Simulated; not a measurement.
# Re4Ga4B4, PBE: a self-consistent calculation at fixed positions

Program: an electronic-structure code (development build), plane waves with its own PAW datasets. The cell is a known structure type with other elements put in, then strained and with its atoms displaced. It was generated, and needn't be a real material.

## Input

Lengths are in Å, energies in eV and positions fractional. Keys for the starting density, mixing and convergence are left out.

```yaml
crystal:
  lattice:
    - [6.083371, -0.002636, -0.007905]
    - [-0.001318, 3.038791, -8.0e-06]
    - [3.031719, -0.001338, 7.676092]
  atoms:
    - { symbol: Re, position: [0.010856, 0.780576, 0.757862], spin: 2.0 }
    - { symbol: Re, position: [0.494653, 0.708792, 0.748075], spin: 2.0 }
    - { symbol: Re, position: [0.422941, 0.18306, 0.321406], spin: 2.0 }
    - { symbol: Re, position: [0.960506, 0.270328, 0.312447], spin: 2.0 }
    - { symbol: Ga, position: [0.13444, 0.297532, 0.922384] }
    - { symbol: Ga, position: [0.66551, 0.160669, 0.940422] }
    - { symbol: Ga, position: [0.361608, 0.596372, 0.059346] }
    - { symbol: Ga, position: [0.901904, 0.754971, 0.073432] }
    - { symbol: B, position: [0.131993, 0.665644, 0.441524] }
    - { symbol: B, position: [0.646365, 0.696017, 0.409892] }
    - { symbol: B, position: [0.364144, 0.236067, 0.609389] }
    - { symbol: B, position: [0.84603, 0.341146, 0.573899] }
kpoints:
  mp_grid: { grid: [3, 6, 3], shift: [0.5, 0.0, 0.0] }
magnetization:
  spin_polarized: true
scf:
  occupations: { method: fermi_dirac }
hamiltonian:
  pseudopotentials: { kind: paw }
  xc: pbe
basis:
  ecutwfc: 420
```

## Result

- Free energy: -59219.1440 eV per cell, -4934.9287 eV per atom (its zero depends on the PAW datasets)
- Energy extrapolated to zero smearing: -59219.0392 eV per cell
- Valence electrons: 124
- k-points at the start of the run: 28
- Spin: collinear, with every site's spin moment under 0.01 μB

Electrons near each atom are the smooth valence density's integral over a sphere (radii in Å: Re 1.40, Ga 1.40, B 1.15). The spheres may overlap, only waves up to 11 Å⁻¹ are summed, and the values aren't ionic charges.

| Atom | Electrons |
|---|---|
| Re 1 | 14.03 |
| Re 2 | 14.01 |
| Re 3 | 13.78 |
| Re 4 | 14.07 |
| Ga 5 | 13.65 |
| Ga 6 | 12.89 |
| Ga 7 | 12.86 |
| Ga 8 | 13.08 |
| B 9 | 3.02 |
| B 10 | 2.77 |
| B 11 | 2.88 |
| B 12 | 2.86 |

Long-wave Fourier components of the smooth valence density, as its integral over the cell times exp(-iG·r), in electrons:

| h k l | d, Å | Re | Im |
|---|---|---|---|
| 0 0 1 | 7.680 | 24.4 | 3.18 |
| 1 0 0 | 5.661 | 4.79 | -4.56 |
| 1 0 1 | 5.651 | 3.17 | -1.09 |
| 1 0 -1 | 3.922 | 3.39 | 1.53 |
| 1 0 2 | 3.912 | 0.94 | 3.92 |
| 0 0 2 | 3.840 | -3.49 | 16.2 |
| 2 0 1 | 3.042 | 14.8 | -1.16 |
| 0 1 0 | 3.039 | -5.25 | -1.79 |
| 2 0 0 | 2.830 | 21.7 | 10.1 |
| 0 1 -1 | 2.826 | 9.98 | 3.55 |
| 0 1 1 | 2.826 | -17.6 | 5.22 |
| 2 0 2 | 2.825 | -4.81 | -1.80 |
| 1 0 -2 | 2.745 | -1.07 | 0.74 |
| 1 0 3 | 2.739 | -6.54 | 0.05 |

This state isn't known to be the ground state.
